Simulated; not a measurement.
# Li4H4Rh, a composed functional: a self-consistent calculation at fixed positions

Program: an electronic-structure code (development build), plane waves with its own PAW datasets. The cell matches entry 4344313 of the Crystallography Open Database, at 1.043 times its volume per atom.

## Input

Lengths are in Å, energies in eV and positions fractional. Keys for the starting density, mixing and convergence are left out.

```yaml
crystal:
  lattice:
    - [0.0, 0.0, 4.171121]
    - [3.213781, -3.213781, 2.085561]
    - [3.213781, 3.213781, -2.085561]
  atoms:
    - { symbol: Li, position: [0.211, 0.184, 0.606] }
    - { symbol: Li, position: [0.395, 0.394, 0.184] }
    - { symbol: Li, position: [0.789, 0.816, 0.394] }
    - { symbol: Li, position: [0.605, 0.606, 0.816] }
    - { symbol: H, position: [0.292, 0.774, 0.358] }
    - { symbol: H, position: [0.066, 0.642, 0.774] }
    - { symbol: H, position: [0.708, 0.226, 0.642] }
    - { symbol: H, position: [0.934, 0.358, 0.226] }
    - { symbol: Rh, position: [0.0, 0.0, 0.0] }
kpoints:
  mp_grid: { grid: [3, 3, 3], shift: [0, 0, 0] }
magnetization:
  spin_polarized: false
scf:
  occupations: { method: fermi_dirac }
hamiltonian:
  pseudopotentials: { kind: paw }
  xc:
    exchange: pbe
    correlation: pbe
    exx: { coeff: 0.241, omega: 0.225 }
basis:
  ecutwfc: 420
```

## Result

The hybrid ran on the mesh above. Its free energy and density were then corrected to a 5×4×4 mesh, by adding the change that a PBE run showed between the two meshes.

- Free energy: -7290.7183 eV per cell, -810.0798 eV per atom (its zero depends on the PAW datasets)
- Valence electrons: 33
- k-points at the start of the run: 6
- Spin: not polarised

Electrons near each atom are the smooth valence density's integral over a sphere (radii in Å: Li 1.40, H 0.66, Rh 1.40). The spheres may overlap, only waves up to 11 Å⁻¹ are summed, and the values aren't ionic charges.

| Atom | Electrons |
|---|---|
| Li 1 | 2.79 |
| Li 2 | 2.78 |
| Li 3 | 2.79 |
| Li 4 | 2.78 |
| H 5 | 0.64 |
| H 6 | 0.64 |
| H 7 | 0.64 |
| H 8 | 0.64 |
| Rh 9 | 16.19 |

Long-wave Fourier components of the smooth valence density, as its integral over the cell times exp(-iG·r), in electrons:

| h k l | d, Å | Re | Im |
|---|---|---|---|
| 0 0 1 | 4.545 | 11.3 | 0.00 |
| 0 1 0 | 4.545 | 11.3 | 0.00 |
| 1 0 0 | 3.499 | 10.8 | 0.00 |
| 1 0 -1 | 3.499 | 10.8 | 0.00 |
| 1 1 0 | 3.499 | 10.8 | 0.00 |
| 1 1 -1 | 3.499 | 10.8 | 0.00 |
| 0 1 1 | 3.214 | 8.66 | 0.00 |
| 0 1 -1 | 3.214 | 8.66 | 0.00 |
| 1 2 0 | 2.367 | 6.70 | 0.00 |
| 1 0 -2 | 2.367 | 12.7 | 0.00 |
| 1 1 1 | 2.367 | 12.7 | 0.00 |
| 1 2 -1 | 2.367 | 12.7 | 0.00 |
| 1 -1 -1 | 2.367 | 6.70 | 0.00 |
| 1 0 1 | 2.367 | 6.70 | 0.00 |

This state isn't known to be the ground state.
